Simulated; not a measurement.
# Yb4Au4, r2SCAN: a self-consistent calculation at fixed positions

Program: an electronic-structure code (development build), plane waves with its own PAW datasets. The cell is a known structure type with other elements put in, at an estimated volume. It was generated, and needn't be a real material.

## Input

Lengths are in Å, energies in eV and positions fractional. Keys for the starting density, mixing and convergence are left out.

```yaml
crystal:
  lattice:
    - [7.90103634, 0.0, 0.0]
    - [0.0, 4.44746515, 0.0]
    - [0.0, 0.0, 6.02495783]
  atoms:
    - { symbol: Yb, position: [0.167, 0.25, 0.147] }
    - { symbol: Yb, position: [0.333, 0.75, 0.647] }
    - { symbol: Yb, position: [0.667, 0.25, 0.353] }
    - { symbol: Yb, position: [0.833, 0.75, 0.853] }
    - { symbol: Au, position: [0.041, 0.25, 0.603] }
    - { symbol: Au, position: [0.459, 0.75, 0.103] }
    - { symbol: Au, position: [0.541, 0.25, 0.897] }
    - { symbol: Au, position: [0.959, 0.75, 0.397] }
kpoints:
  mp_grid: { grid: [3, 4, 3], shift: [0.0, 0.0, 0.0] }
magnetization:
  spin_polarized: true
scf:
  occupations: { method: fermi_dirac, width: 0.0187 }
hamiltonian:
  pseudopotentials: { kind: paw }
  xc: r2scan
basis:
  ecutwfc: 500
```

## Result

- Free energy: -107883.5912 eV per cell, -13485.4489 eV per atom (its zero depends on the PAW datasets)
- Energy extrapolated to zero smearing: -107883.5876 eV per cell
- Valence electrons: 172
- k-points at the start of the run: 12
- Spin: collinear, with every site's spin moment under 0.01 μB

Electrons near each atom are the smooth valence density's integral over a sphere (radii in Å: Yb 1.40, Au 1.40). The spheres may overlap, only waves up to 11 Å⁻¹ are summed, and the values aren't ionic charges.

| Atom | Electrons |
|---|---|
| Yb 1 | 21.97 |
| Yb 2 | 21.97 |
| Yb 3 | 21.97 |
| Yb 4 | 21.97 |
| Au 5 | 18.00 |
| Au 6 | 18.00 |
| Au 7 | 18.00 |
| Au 8 | 18.00 |

Long-wave Fourier components of the smooth valence density, as the integral over the cell of the density times exp(-iG·r), in electrons:

| h k l | d, Å | Re | Im |
|---|---|---|---|
| 1 0 1 | 4.791 | -24.0 | 0.00 |
| 1 0 -1 | 4.791 | -24.0 | 0.00 |
| 2 0 0 | 3.950 | 11.8 | 0.00 |
| 0 1 1 | 3.578 | -25.0 | 0.00 |
| 0 1 -1 | 3.578 | 25.0 | 0.00 |
| 2 0 1 | 3.304 | -32.6 | 0.00 |
| 2 0 -1 | 3.304 | 32.6 | 0.00 |
| 1 1 1 | 3.260 | -25.8 | 0.00 |
| 1 1 -1 | 3.260 | -25.8 | 0.00 |
| 1 -1 1 | 3.260 | 25.8 | 0.00 |
| 1 -1 -1 | 3.260 | 25.8 | 0.00 |
| 0 0 2 | 3.013 | -5.53 | 0.00 |
| 2 1 0 | 2.954 | -79.3 | 0.00 |
| 2 -1 0 | 2.954 | 79.3 | 0.00 |

This state isn't known to be the ground state.
